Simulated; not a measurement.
# Ir3Be, PBE: a self-consistent calculation at fixed positions

Program: an electronic-structure code (development build), plane waves with its own PAW datasets. The cell is a known structure type with other elements put in, then strained and with its atoms displaced. It was generated, and needn't be a real material.

## Input

Lengths are in Å, energies in eV and positions fractional. Keys for the starting density, mixing and convergence are left out.

```yaml
crystal:
  lattice:
    - [3.748023, -0.025473, 0.024387]
    - [-0.025473, 3.662835, -0.080097]
    - [0.024387, -0.080097, 3.815217]
  atoms:
    - { symbol: Ir, position: [0.986672, 0.495525, 0.541073] }
    - { symbol: Ir, position: [0.494516, 0.02821, 0.497456] }
    - { symbol: Ir, position: [0.475019, 0.455218, 0.984767] }
    - { symbol: Be, position: [0.014128, 0.020908, 0.001394] }
kpoints:
  mp_grid: { grid: [5, 5, 5], shift: [0.0, 0.0, 0.5] }
magnetization:
  spin_polarized: false
scf:
  occupations: { method: fermi_dirac }
  lower_state_search: "off"
hamiltonian:
  pseudopotentials: { kind: paw }
  xc: pbe
basis:
  ecutwfc: 420
```

## Result

- Free energy: -35897.8960 eV per cell, -8974.4740 eV per atom (its zero depends on the PAW datasets)
- Energy extrapolated to zero smearing: -35897.8398 eV per cell
- Valence electrons: 53
- k-points at the start of the run: 63
- Spin: not polarised

Electrons near each atom are the smooth valence density's integral over a sphere (radii in Å: Ir 1.40, Be 1.31). The spheres may overlap, only waves up to 11 Å⁻¹ are summed, and the values aren't ionic charges.

| Atom | Electrons |
|---|---|
| Ir 1 | 16.34 |
| Ir 2 | 16.40 |
| Ir 3 | 16.40 |
| Be 4 | 2.13 |

Long-wave Fourier components of the smooth valence density, as its integral over the cell times exp(-iG·r), in electrons:

| h k l | d, Å | Re | Im |
|---|---|---|---|
| 0 0 1 | 3.812 | -10.8 | 4.04 |
| 1 0 0 | 3.748 | -10.9 | -1.38 |
| 0 1 0 | 3.660 | -10.6 | -5.80 |
| 0 1 -1 | 2.699 | -8.54 | 2.53 |
| 1 0 1 | 2.689 | -8.06 | -0.30 |
| 1 0 -1 | 2.656 | -7.83 | -3.35 |
| 1 -1 0 | 2.636 | -8.13 | -3.38 |
| 1 1 0 | 2.601 | -8.85 | 3.80 |
| 0 1 1 | 2.586 | -7.62 | -3.75 |
| 1 -1 1 | 2.209 | 20.0 | -0.03 |
| 1 1 -1 | 2.171 | 18.7 | 3.48 |
| 1 -1 -1 | 2.129 | 18.4 | 1.80 |
| 1 1 1 | 2.127 | 18.0 | 1.46 |
| 0 0 2 | 1.906 | 14.7 | -1.36 |

This state isn't known to be the ground state.
